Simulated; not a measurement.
# Tl4Hf2S6, r2SCAN: a self-consistent calculation at fixed positions

Program: an electronic-structure code (development build), plane waves with its own PAW datasets. The cell is a slab in vacuum. It was generated, and needn't be a real material.

## Input

Lengths are in Å, energies in eV and positions fractional. Keys for the starting density, mixing and convergence are left out.

```yaml
crystal:
  lattice:
    - [10.289285, 0.0, 0.0]
    - [-0.972093, 7.816415, 0.0]
    - [0.0, 0.0, 19.10386403]
  atoms:
    - { symbol: Tl, position: [0.673495, 0.050106, 0.55506384] }
    - { symbol: Tl, position: [0.335213, 0.91796, 0.45136924] }
    - { symbol: Tl, position: [0.995255, 0.742203, 0.54817691] }
    - { symbol: Tl, position: [0.010779, 0.261795, 0.44628617] }
    - { symbol: Hf, position: [0.327456, 0.422227, 0.54351076] }
    - { symbol: Hf, position: [0.655191, 0.607322, 0.45448847] }
    - { symbol: S, position: [0.204712, 0.130422, 0.55186076] }
    - { symbol: S, position: [0.818007, 0.878854, 0.44493617] }
    - { symbol: S, position: [0.784264, 0.449705, 0.55469537] }
    - { symbol: S, position: [0.211673, 0.548824, 0.44867463] }
    - { symbol: S, position: [0.507493, 0.698487, 0.54567691] }
    - { symbol: S, position: [0.478779, 0.306587, 0.45765924] }
kpoints:
  mp_grid: { grid: [2, 3, 1], shift: [0.5, 0.0, 0.0] }
magnetization:
  spin_polarized: false
scf:
  occupations: { method: fermi_dirac }
  lower_state_search: "off"
hamiltonian:
  pseudopotentials: { kind: paw }
  xc: r2scan
efield:
  axis: 3
  dipole_correction: true
  amplitude: 0.046
basis:
  ecutwfc: 500
```

## Result

- Free energy: -82742.2717 eV per cell, -6895.1893 eV per atom (its zero depends on the PAW datasets)
- Energy extrapolated to zero smearing: -82742.2715 eV per cell
- Valence electrons: 140
- k-points at the start of the run: 3
- Spin: not polarised

Electrons near each atom are the smooth valence density's integral over a sphere (radii in Å: Tl 1.40, Hf 1.40, S 1.32). The spheres may overlap, only waves up to 11 Å⁻¹ are summed, and the values aren't ionic charges.

| Atom | Electrons |
|---|---|
| Tl 1 | 11.13 |
| Tl 2 | 11.15 |
| Tl 3 | 11.15 |
| Tl 4 | 11.15 |
| Hf 5 | 23.84 |
| Hf 6 | 23.67 |
| S 7 | 5.26 |
| S 8 | 5.23 |
| S 9 | 5.14 |
| S 10 | 5.29 |
| S 11 | 5.34 |
| S 12 | 5.27 |

Long-wave Fourier components of the smooth valence density, as its integral over the cell times exp(-iG·r), in electrons:

| h k l | d, Å | Re | Im |
|---|---|---|---|
| 0 0 1 | 19.104 | -131 | -0.13 |
| 1 0 0 | 10.211 | -17.7 | -2.25 |
| 0 0 2 | 9.552 | 107 | 0.23 |
| 1 0 1 | 9.005 | 21.1 | 2.34 |
| 1 0 -1 | 9.005 | 13.2 | 2.48 |
| 0 1 0 | 7.816 | -26.4 | 5.50 |
| 0 1 1 | 7.234 | 29.2 | -5.18 |
| 0 1 -1 | 7.234 | 21.8 | -5.42 |
| 1 0 2 | 6.976 | -23.2 | -2.84 |
| 1 0 -2 | 6.976 | -7.60 | -2.75 |
| 1 -1 0 | 6.613 | 32.1 | 8.06 |
| 0 0 3 | 6.368 | -74.1 | -0.28 |
| 1 -1 1 | 6.249 | -31.6 | -8.63 |
| 1 -1 -1 | 6.249 | -30.0 | -6.34 |

This state isn't known to be the ground state.
